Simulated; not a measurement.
# Mo4Se8Ga, a composed functional: a self-consistent calculation at fixed positions

Program: an electronic-structure code (development build), plane waves with its own PAW datasets. The cell is strained, with displaced atoms. It was generated, and needn't be a real material.

## Input

Lengths are in Å, energies in eV and positions fractional. Keys for the starting density, mixing and convergence are left out.

```yaml
crystal:
  lattice:
    - [7.165013, 0.00899, -0.010186]
    - [3.528209, 6.220832, 0.047956]
    - [3.514582, 2.102468, 6.1898]
  atoms:
    - { symbol: Mo, position: [0.421839, 0.397407, 0.3747] }
    - { symbol: Se, position: [0.671802, 0.581532, 0.66025] }
    - { symbol: Se, position: [0.172507, 0.162515, 0.126009] }
    - { symbol: Se, position: [0.168404, 0.138803, 0.554132] }
    - { symbol: Se, position: [0.610481, 0.161448, 0.145631] }
    - { symbol: Se, position: [0.167421, 0.559445, 0.147536] }
    - { symbol: Ga, position: [0.983371, 0.017101, 0.998986] }
    - { symbol: Mo, position: [0.396215, 0.417934, 0.771736] }
    - { symbol: Mo, position: [0.793134, 0.414051, 0.401179] }
    - { symbol: Mo, position: [0.429788, 0.770549, 0.429547] }
    - { symbol: Se, position: [0.607554, 0.674861, 0.11201] }
    - { symbol: Se, position: [0.064402, 0.618662, 0.676575] }
    - { symbol: Se, position: [0.635953, 0.125696, 0.593344] }
kpoints:
  mp_grid: { grid: [3, 3, 3], shift: [0.0, 0.5, 0.5] }
magnetization:
  spin_polarized: false
scf:
  occupations: { method: fermi_dirac, width: 0.069 }
  lower_state_search: "off"
hamiltonian:
  pseudopotentials: { kind: paw }
  xc: { exchange: r2scan, correlation: pbe }
basis:
  ecutwfc: 500
```

## Result

- Free energy: -67483.9306 eV per cell, -5191.0716 eV per atom (its zero depends on the PAW datasets)
- Energy extrapolated to zero smearing: -67483.8870 eV per cell
- Valence electrons: 197
- k-points at the start of the run: 14
- Spin: not polarised

Electrons near each atom are the smooth valence density's integral over a sphere (radii in Å: Mo 1.40, Se 1.40, Ga 1.40). The spheres may overlap, only waves up to 11 Å⁻¹ are summed, and the values aren't ionic charges.

| Atom | Electrons |
|---|---|
| Mo 1 | 13.01 |
| Se 2 | 15.45 |
| Se 3 | 15.06 |
| Se 4 | 15.11 |
| Se 5 | 15.29 |
| Se 6 | 15.13 |
| Ga 7 | 11.90 |
| Mo 8 | 12.90 |
| Mo 9 | 12.94 |
| Mo 10 | 12.82 |
| Se 11 | 15.38 |
| Se 12 | 15.13 |
| Se 13 | 15.56 |

Long-wave Fourier components of the smooth valence density, as the integral over the cell of the density times exp(-iG·r), in electrons:

| h k l | d, Å | Re | Im |
|---|---|---|---|
| 0 0 1 | 6.177 | -16.8 | -13.3 |
| 1 0 0 | 5.929 | -20.1 | -6.86 |
| 0 1 0 | 5.871 | -25.2 | -19.2 |
| 1 1 1 | 5.866 | -10.8 | 11.8 |
| 0 1 1 | 5.193 | 5.45 | -0.93 |
| 1 1 0 | 5.150 | 7.06 | 0.49 |
| 1 0 1 | 5.134 | 10.9 | 3.47 |
| 1 0 -1 | 3.743 | 19.5 | -13.2 |
| 1 1 2 | 3.705 | 16.4 | -6.37 |
| 0 1 -1 | 3.692 | 19.8 | 9.47 |
| 1 -1 0 | 3.599 | 17.0 | -0.76 |
| 2 1 1 | 3.582 | 19.5 | 6.33 |
| 1 2 1 | 3.576 | 14.7 | -10.4 |
| 0 1 2 | 3.201 | 29.8 | -14.3 |

This state isn't known to be the ground state.
